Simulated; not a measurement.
# Cu2, PBE +U: a self-consistent calculation at fixed positions

Program: an electronic-structure code (development build), plane waves with its own PAW datasets. The cell matches entry 9008468 of the Crystallography Open Database, at 0.998 times its volume per atom.

## Input

Lengths are in Å, energies in eV and positions fractional. Keys for the starting density, mixing and convergence are left out.

```yaml
crystal:
  lattice:
    - [0.0, 1.806375, 1.806375]
    - [3.61275, 0.0, 3.61275]
    - [1.806375, 1.806375, 0.0]
  atoms:
    - { symbol: Cu, position: [0.0, 0.0, 0.0], spin: 1.0 }
    - { symbol: Cu, position: [0.0, 0.5, 0.0], spin: 1.0 }
kpoints:
  mp_grid: { grid: [8, 4, 8], shift: [0.0, 0.0, 0.0] }
magnetization:
  spin_polarized: true
scf:
  occupations: { method: fermi_dirac }
hamiltonian:
  pseudopotentials: { kind: paw }
  xc: pbe
  hubbard:
    sites: [{ species: Cu, l: d, u_eff: 1.0 }]
    projectors: all-electron-ortho-atomic
basis:
  ecutwfc: 420
```

## Result

- Free energy: -13250.1079 eV per cell, -6625.0539 eV per atom (its zero depends on the PAW datasets)
- Energy extrapolated to zero smearing: -13250.0908 eV per cell
- Valence electrons: 38
- k-points at the start of the run: 132 (the crystal's symmetry wasn't imposed)
- Spin: collinear, with every site's spin moment under 0.01 μB

Electrons near each atom are the smooth valence density's integral over a sphere (radii in Å: Cu 1.40). The spheres may overlap, only waves up to 11 Å⁻¹ are summed, and the values aren't ionic charges.

| Atom | Electrons |
|---|---|
| Cu 1 | 18.90 |
| Cu 2 | 18.90 |

Long-wave Fourier components of the smooth valence density, as its integral over the cell times exp(-iG·r), in electrons:

| h k l | d, Å | Re | Im |
|---|---|---|---|
| 0 2 0 | 2.086 | 23.4 | 0.00 |
| 1 0 0 | 2.086 | 23.4 | 0.00 |
| 1 2 1 | 2.086 | 23.4 | 0.00 |
| 0 0 1 | 2.086 | 23.4 | 0.00 |
| 0 2 1 | 1.806 | 20.9 | 0.00 |
| 1 0 1 | 1.806 | 20.9 | 0.00 |
| 1 2 0 | 1.806 | 20.9 | 0.00 |
| 0 2 -1 | 1.277 | 13.9 | 0.00 |
| 1 0 -1 | 1.277 | 13.9 | 0.00 |
| 1 4 1 | 1.277 | 13.9 | 0.00 |
| 1 -2 0 | 1.277 | 13.9 | 0.00 |
| 2 2 1 | 1.277 | 13.9 | 0.00 |
| 1 2 2 | 1.277 | 13.9 | 0.00 |
| 0 4 1 | 1.089 | 10.4 | 0.00 |

This state isn't known to be the ground state.
